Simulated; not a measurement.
# KAg2PS3, PBE: a self-consistent calculation at fixed positions

Program: an electronic-structure code (development build), plane waves with its own PAW datasets. The cell is a crystal's, with a point defect. It was generated, and needn't be a real material.

## Input

Lengths are in Å, energies in eV and positions fractional. Keys for the starting density, mixing and convergence are left out.

```yaml
crystal:
  lattice:
    - [-3.398445, 3.421589, 4.124993]
    - [3.298906, -3.311968, 3.954805]
    - [3.391201, 3.304723, -4.035797]
  atoms:
    - { symbol: K, position: [0.485215, 0.472239, 0.991442] }
    - { symbol: Ag, position: [0.755406, 0.251716, 0.490505] }
    - { symbol: Ag, position: [0.255819, 0.771787, 0.497407] }
    - { symbol: P, position: [0.019621, 0.021267, 0.00191] }
    - { symbol: S, position: [0.310807, 0.317725, 0.36066] }
    - { symbol: S, position: [0.955046, 0.946837, 0.642144] }
    - { symbol: S, position: [0.043148, 0.642068, 0.973544] }
kpoints:
  mp_grid: { grid: [4, 4, 4], shift: [0.0, 0.5, 0.0] }
magnetization:
  spin_polarized: false
scf:
  occupations: { method: fermi_dirac }
  lower_state_search: "off"
hamiltonian:
  pseudopotentials: { kind: paw }
  xc: pbe
basis:
  ecutwfc: 420
```

## Result

- Free energy: -20181.9707 eV per cell, -2883.1387 eV per atom (its zero depends on the PAW datasets)
- Energy extrapolated to zero smearing: -20181.9696 eV per cell
- Valence electrons: 70
- k-points at the start of the run: 32
- Spin: not polarised

Electrons near each atom are the smooth valence density's integral over a sphere (radii in Å: K 1.40, Ag 1.40, P 1.39, S 1.32). The spheres may overlap, only waves up to 11 Å⁻¹ are summed, and the values aren't ionic charges.

| Atom | Electrons |
|---|---|
| K 1 | 7.83 |
| Ag 2 | 17.93 |
| Ag 3 | 17.91 |
| P 4 | 5.35 |
| S 5 | 5.56 |
| S 6 | 5.59 |
| S 7 | 5.32 |

Long-wave Fourier components of the smooth valence density, as its integral over the cell times exp(-iG·r), in electrons:

| h k l | d, Å | Re | Im |
|---|---|---|---|
| 1 0 0 | 5.237 | 3.59 | -5.31 |
| 1 0 -1 | 5.214 | 2.56 | -5.37 |
| 0 1 -1 | 5.101 | -4.26 | -0.17 |
| 0 1 0 | 5.091 | -1.91 | -0.89 |
| 1 -1 0 | 4.746 | -16.6 | -4.29 |
| 0 0 1 | 4.738 | -22.9 | -0.10 |
| 1 1 -1 | 4.038 | -22.3 | 1.27 |
| 1 -1 1 | 3.362 | 28.9 | -0.09 |
| 1 -1 -1 | 3.344 | 27.7 | -1.91 |
| 2 0 -1 | 3.132 | 34.4 | -9.65 |
| 1 1 0 | 3.076 | 31.5 | 4.26 |
| 1 1 -2 | 3.071 | 32.1 | 1.80 |
| 0 2 -1 | 3.022 | 30.1 | -11.4 |
| 2 -1 0 | 2.850 | -5.53 | -2.61 |

This state isn't known to be the ground state.
